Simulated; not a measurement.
# H, a composed functional: a self-consistent calculation at fixed positions

Program: an electronic-structure code (development build), plane waves with its own PAW datasets. The system is an isolated atom, molecule or cluster in a periodic box.

## Input

Lengths are in Å, energies in eV and positions fractional. Keys for the starting density, mixing and convergence are left out.

```yaml
crystal:
  lattice:
    - [8.326833, 0.0, 0.0]
    - [0.0, 9.344835, 0.0]
    - [0.0, 0.0, 10.266969]
  atoms:
    - { symbol: H, position: [0.76811, 0.812008, 0.632766] }
kpoints:
  mp_grid: { grid: [1, 1, 1], shift: [0.0, 0.0, 0.0] }
magnetization:
  spin_polarized: false
scf:
  occupations: { method: methfessel_paxton, width: 0.2852 }
  lower_state_search: "off"
hamiltonian:
  pseudopotentials: { kind: paw }
  xc:
    exchange: { pbe: { weight: 1.0, kappa: 1.005, mu: 0.156 } }
    correlation: pbesol
basis:
  ecutwfc: 420
```

## Result

- Free energy: -12.5069 eV per cell, -12.5069 eV per atom (its zero depends on the PAW datasets)
- Energy extrapolated to zero smearing: -12.4868 eV per cell
- Valence electrons: 1
- k-points at the start of the run: 1
- Spin: not polarised

Electrons near each atom are the smooth valence density's integral over a sphere (radii in Å: H 0.66). The spheres may overlap, only waves up to 11 Å⁻¹ are summed, and the values aren't ionic charges.

| Atom | Electrons |
|---|---|
| H 1 | 0.41 |

Long-wave Fourier components of the smooth valence density, as its integral over the cell times exp(-iG·r), in electrons:

| h k l | d, Å | Re | Im |
|---|---|---|---|
| 0 0 1 | 10.267 | -0.63 | 0.69 |
| 0 1 0 | 9.345 | 0.35 | 0.86 |
| 1 0 0 | 8.327 | 0.10 | 0.90 |
| 0 1 1 | 6.911 | -0.82 | -0.30 |
| 0 1 -1 | 6.911 | 0.38 | -0.79 |
| 1 0 1 | 6.467 | -0.70 | -0.50 |
| 1 0 -1 | 6.467 | 0.56 | -0.64 |
| 1 1 0 | 6.217 | -0.74 | 0.41 |
| 1 -1 0 | 6.217 | 0.81 | 0.23 |
| 1 1 1 | 5.318 | 0.18 | -0.78 |
| 1 1 -1 | 5.318 | 0.76 | 0.26 |
| 1 -1 1 | 5.318 | -0.68 | 0.42 |
| 1 -1 -1 | 5.318 | -0.35 | -0.72 |
| 0 0 2 | 5.133 | -0.08 | -0.78 |

This state isn't known to be the ground state.
